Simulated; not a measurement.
# Cs2Cu4Br6, PBE: a self-consistent calculation at fixed positions

Program: an electronic-structure code (development build), plane waves with its own PAW datasets. The cell matches entry 7246303 of the Crystallography Open Database, at 1.027 times its volume per atom.

## Input

Lengths are in Å, energies in eV and positions fractional. Keys for the starting density, mixing and convergence are left out.

```yaml
crystal:
  lattice:
    - [4.979759, 6.229113, 0.0]
    - [4.979759, -6.229113, 0.0]
    - [0.0, 0.0, -5.865198]
  atoms:
    - { symbol: Cs, position: [0.678, 0.322, 0.75] }
    - { symbol: Cs, position: [0.322, 0.678, 0.25] }
    - { symbol: Cu, position: [0.844, 0.844, 0.0] }
    - { symbol: Cu, position: [0.156, 0.156, 0.5] }
    - { symbol: Cu, position: [0.156, 0.156, 0.0] }
    - { symbol: Cu, position: [0.844, 0.844, 0.5] }
    - { symbol: Br, position: [0.1181, 0.8819, 0.75] }
    - { symbol: Br, position: [0.8819, 0.1181, 0.25] }
    - { symbol: Br, position: [0.596, 0.8332, 0.75] }
    - { symbol: Br, position: [0.404, 0.1668, 0.25] }
    - { symbol: Br, position: [0.8332, 0.596, 0.25] }
    - { symbol: Br, position: [0.1668, 0.404, 0.75] }
kpoints:
  mp_grid: { grid: [3, 3, 3], shift: [0.5, 0.5, 0.5] }
magnetization:
  spin_polarized: false
scf:
  occupations: { method: fermi_dirac }
  lower_state_search: "off"
hamiltonian:
  pseudopotentials: { kind: paw }
  xc: pbe
basis:
  ecutwfc: 420
```

## Result

- Free energy: -54550.8305 eV per cell, -4545.9025 eV per atom (its zero depends on the PAW datasets)
- Energy extrapolated to zero smearing: -54550.8305 eV per cell
- Valence electrons: 136
- k-points at the start of the run: 8
- Spin: not polarised

Electrons near each atom are the smooth valence density's integral over a sphere (radii in Å: Cs 1.40, Cu 1.40, Br 1.40). The spheres may overlap, only waves up to 11 Å⁻¹ are summed, and the values aren't ionic charges.

| Atom | Electrons |
|---|---|
| Cs 1 | 6.68 |
| Cs 2 | 6.68 |
| Cu 3 | 18.42 |
| Cu 4 | 18.42 |
| Cu 5 | 18.42 |
| Cu 6 | 18.42 |
| Br 7 | 6.16 |
| Br 8 | 6.16 |
| Br 9 | 6.15 |
| Br 10 | 6.15 |
| Br 11 | 6.15 |
| Br 12 | 6.15 |

Long-wave Fourier components of the smooth valence density, as its integral over the cell times exp(-iG·r), in electrons:

| h k l | d, Å | Re | Im |
|---|---|---|---|
| 0 1 0 | 7.779 | 39.0 | 0.00 |
| 1 0 0 | 7.779 | 39.0 | 0.00 |
| 1 -1 0 | 6.229 | 65.3 | 0.00 |
| 1 1 0 | 4.980 | -22.9 | 0.00 |
| 0 1 1 | 4.683 | 0.26 | 0.00 |
| 0 1 -1 | 4.683 | -0.26 | 0.00 |
| 1 0 1 | 4.683 | -0.26 | 0.00 |
| 1 0 -1 | 4.683 | 0.26 | 0.00 |
| 1 -1 1 | 4.270 | -1.37 | 0.00 |
| 1 -1 -1 | 4.270 | 1.37 | 0.00 |
| 0 2 0 | 3.890 | -30.4 | 0.00 |
| 2 0 0 | 3.890 | -30.4 | 0.00 |
| 1 -2 0 | 3.833 | 41.4 | 0.00 |
| 2 -1 0 | 3.833 | 41.4 | 0.00 |

This state isn't known to be the ground state.
